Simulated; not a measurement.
# K2MnSe2O6, PBE: a self-consistent calculation at fixed positions

Program: an electronic-structure code (development build), plane waves with its own PAW datasets. The cell matches entry 2001032 of the Crystallography Open Database, at 0.999 times its volume per atom.

## Input

Lengths are in Å, energies in eV and positions fractional. Keys for the starting density, mixing and convergence are left out.

```yaml
crystal:
  lattice:
    - [2.806609, 4.861186, 0.0]
    - [-2.806609, 4.861186, 0.0]
    - [0.0, -3.240791, 6.220355]
  atoms:
    - { symbol: K, position: [0.19504, 0.19504, 0.58512] }
    - { symbol: K, position: [0.80496, 0.80496, 0.41488] }
    - { symbol: Mn, position: [0.0, 0.0, 0.0] }
    - { symbol: Se, position: [0.62803, 0.62803, 0.88409] }
    - { symbol: Se, position: [0.37197, 0.37197, 0.11591] }
    - { symbol: O, position: [0.74849, 0.27419, 0.77117] }
    - { symbol: O, position: [0.74849, 0.74849, 0.77117] }
    - { symbol: O, position: [0.27419, 0.74849, 0.77117] }
    - { symbol: O, position: [0.25151, 0.72581, 0.22883] }
    - { symbol: O, position: [0.72581, 0.25151, 0.22883] }
    - { symbol: O, position: [0.25151, 0.25151, 0.22883] }
kpoints:
  mp_grid: { grid: [4, 4, 3], shift: [0.0, 0.0, 0.5] }
magnetization:
  spin_polarized: false
scf:
  occupations: { method: cold, width: 0.0634 }
  lower_state_search: "off"
hamiltonian:
  pseudopotentials: { kind: paw }
  xc: pbe
basis:
  ecutwfc: 420
```

## Result

- Free energy: -21313.8827 eV per cell, -1937.6257 eV per atom (its zero depends on the PAW datasets)
- Energy extrapolated to zero smearing: -21313.8848 eV per cell
- Valence electrons: 101
- k-points at the start of the run: 17
- Spin: not polarised

Electrons near each atom are the smooth valence density's integral over a sphere (radii in Å: K 1.40, Mn 1.40, Se 1.40, O 0.95). The spheres may overlap, only waves up to 11 Å⁻¹ are summed, and the values aren't ionic charges.

| Atom | Electrons |
|---|---|
| K 1 | 7.84 |
| K 2 | 7.84 |
| Mn 3 | 14.15 |
| Se 4 | 16.97 |
| Se 5 | 16.97 |
| O 6 | 5.74 |
| O 7 | 5.74 |
| O 8 | 5.74 |
| O 9 | 5.74 |
| O 10 | 5.74 |
| O 11 | 5.74 |

Long-wave Fourier components of the smooth valence density, as its integral over the cell times exp(-iG·r), in electrons:

| h k l | d, Å | Re | Im |
|---|---|---|---|
| 0 0 1 | 6.220 | 26.2 | 0.00 |
| 0 1 0 | 4.704 | -2.81 | 0.00 |
| 1 0 0 | 4.704 | -2.81 | 0.00 |
| 1 1 -1 | 4.704 | -2.81 | 0.00 |
| 0 1 -1 | 4.311 | 11.5 | 0.00 |
| 1 0 -1 | 4.311 | 11.5 | 0.00 |
| 1 1 0 | 4.311 | 11.5 | 0.00 |
| 0 1 1 | 3.366 | -19.2 | 0.00 |
| 1 0 1 | 3.366 | -19.2 | 0.00 |
| 1 1 -2 | 3.366 | -19.2 | 0.00 |
| 0 0 2 | 3.110 | -8.21 | 0.00 |
| 0 1 -2 | 2.960 | 37.0 | 0.00 |
| 1 0 -2 | 2.960 | 37.0 | 0.00 |
| 1 1 1 | 2.960 | 37.0 | 0.00 |

This state isn't known to be the ground state.
